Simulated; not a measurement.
# Na6Mo2O6N2, a composed functional: a self-consistent calculation at fixed positions

Program: an electronic-structure code (development build), plane waves with its own PAW datasets. The cell is disordered. It was generated, and needn't be a real material.

## Input

Lengths are in Å, energies in eV and positions fractional. Keys for the starting density, mixing and convergence are left out.

```yaml
crystal:
  lattice:
    - [7.078996, 0.446831, 3.695281]
    - [-0.541091, 6.893473, -0.066649]
    - [-0.718245, 0.284095, 5.549653]
  atoms:
    - { symbol: Na, position: [0.412485, 0.66523, 0.488857] }
    - { symbol: Na, position: [0.955586, 0.952274, 0.55115] }
    - { symbol: Na, position: [0.924413, 0.497452, 0.67033] }
    - { symbol: Na, position: [0.595176, 0.146865, 0.589291] }
    - { symbol: Mo, position: [0.258666, 0.252904, 0.475444] }
    - { symbol: Mo, position: [0.220488, 0.755535, 0.094925] }
    - { symbol: O, position: [0.262942, 0.076528, 0.872997] }
    - { symbol: O, position: [0.345946, 0.37523, 0.825494] }
    - { symbol: O, position: [0.395315, 0.471406, 0.100833] }
    - { symbol: O, position: [0.474154, 0.170633, 0.066339] }
    - { symbol: Na, position: [0.02669, 0.298969, 0.124406] }
    - { symbol: Na, position: [0.805705, 0.804159, 0.133496] }
    - { symbol: "N", position: [0.747713, 0.176511, 0.026695] }
    - { symbol: "N", position: [0.586103, 0.473376, 0.786318] }
    - { symbol: O, position: [0.566839, 0.356561, 0.222248] }
    - { symbol: O, position: [0.688844, 0.710337, 0.604861] }
kpoints:
  mp_grid: { grid: [3, 3, 4], shift: [0.0, 0.5, 0.0] }
magnetization:
  spin_polarized: false
scf:
  occupations: { method: fermi_dirac }
  lower_state_search: "off"
hamiltonian:
  pseudopotentials: { kind: paw }
  xc:
    exchange: { pbe: { weight: 1.0, kappa: 1.135, mu: 0.1309 } }
    correlation: { pbe: { weight: 1.0, beta: 0.0899 } }
basis:
  ecutwfc: 420
```

## Result

- Free energy: -22707.1323 eV per cell, -1419.1958 eV per atom (its zero depends on the PAW datasets)
- Energy extrapolated to zero smearing: -22706.8191 eV per cell
- Valence electrons: 128
- k-points at the start of the run: 19
- Spin: not polarised

Electrons near each atom are the smooth valence density's integral over a sphere (radii in Å: Na 1.40, Mo 1.40, O 0.95, N 1.02). The spheres may overlap, only waves up to 11 Å⁻¹ are summed, and the values aren't ionic charges.

| Atom | Electrons |
|---|---|
| Na 1 | 8.27 |
| Na 2 | 8.29 |
| Na 3 | 8.29 |
| Na 4 | 8.25 |
| Mo 5 | 12.09 |
| Mo 6 | 12.05 |
| O 7 | 5.35 |
| O 8 | 5.33 |
| O 9 | 5.36 |
| O 10 | 5.26 |
| Na 11 | 8.29 |
| Na 12 | 8.22 |
| N 13 | 4.26 |
| N 14 | 4.22 |
| O 15 | 5.32 |
| O 16 | 5.38 |

Long-wave Fourier components of the smooth valence density, as its integral over the cell times exp(-iG·r), in electrons:

| h k l | d, Å | Re | Im |
|---|---|---|---|
| 1 0 0 | 7.495 | -11.1 | -12.0 |
| 0 1 0 | 6.901 | -8.32 | -13.8 |
| 0 0 1 | 5.245 | 0.73 | -1.49 |
| 1 0 1 | 5.240 | -5.59 | -7.05 |
| 1 -1 0 | 5.176 | 16.7 | -5.57 |
| 1 1 0 | 4.983 | 1.14 | 13.7 |
| 0 1 1 | 4.304 | 1.74 | -4.11 |
| 1 1 1 | 4.244 | 14.9 | -5.10 |
| 1 -1 1 | 4.106 | -4.28 | -4.22 |
| 0 1 -1 | 4.058 | -4.24 | -0.69 |
| 2 0 0 | 3.748 | -3.59 | 10.2 |
| 1 0 -1 | 3.730 | 6.40 | -4.00 |
| 2 0 1 | 3.724 | -10.9 | 1.26 |
| 0 2 0 | 3.450 | -20.5 | -0.38 |

This state isn't known to be the ground state.
